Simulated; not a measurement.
# Cs2, PBE: a self-consistent calculation at fixed positions

Program: an electronic-structure code (development build), plane waves with its own PAW datasets. The cell is disordered. It was generated, and needn't be a real material.

## Input

Lengths are in Å, energies in eV and positions fractional. Keys for the starting density, mixing and convergence are left out.

```yaml
crystal:
  lattice:
    - [5.740442, -1.779934, 1.296898]
    - [0.19674, 6.678551, 0.007022]
    - [0.722438, 0.855697, 6.525447]
  atoms:
    - { symbol: Cs, position: [0.395517, 0.158921, 0.805575] }
    - { symbol: Cs, position: [0.900491, 0.784555, 0.442325] }
kpoints:
  mp_grid: { grid: [3, 3, 3], shift: [0.0, 0.0, 0.5] }
magnetization:
  spin_polarized: false
scf:
  occupations: { method: fermi_dirac }
  lower_state_search: "off"
hamiltonian:
  pseudopotentials: { kind: paw }
  xc: pbe
basis:
  ecutwfc: 420
```

## Result

- Free energy: -11341.2364 eV per cell, -5670.6182 eV per atom (its zero depends on the PAW datasets)
- Energy extrapolated to zero smearing: -11341.1951 eV per cell
- Valence electrons: 18
- k-points at the start of the run: 14
- Spin: not polarised

Electrons near each atom are the smooth valence density's integral over a sphere (radii in Å: Cs 1.40). The spheres may overlap, only waves up to 11 Å⁻¹ are summed, and the values aren't ionic charges.

| Atom | Electrons |
|---|---|
| Cs 1 | 6.66 |
| Cs 2 | 6.66 |

Long-wave Fourier components of the smooth valence density, as its integral over the cell times exp(-iG·r), in electrons:

| h k l | d, Å | Re | Im |
|---|---|---|---|
| 0 1 0 | 6.290 | 4.98 | 0.89 |
| 0 0 1 | 6.214 | -3.87 | 3.82 |
| 1 0 0 | 5.620 | 0.12 | -0.15 |
| 1 0 1 | 5.053 | -1.41 | -10.2 |
| 1 -1 0 | 5.047 | 4.72 | -9.45 |
| 0 1 1 | 5.007 | 6.35 | -4.35 |
| 1 -1 1 | 4.151 | 0.15 | 0.46 |
| 0 1 -1 | 4.002 | -5.31 | -7.53 |
| 1 1 1 | 3.757 | 0.25 | -6.39 |
| 1 -1 -1 | 3.720 | -5.80 | 1.98 |
| 1 1 0 | 3.661 | -5.55 | 5.20 |
| 1 0 -1 | 3.628 | -7.41 | 1.13 |
| 1 -2 0 | 3.204 | 1.34 | -4.57 |
| 1 0 2 | 3.187 | 4.12 | 3.16 |

This state isn't known to be the ground state.
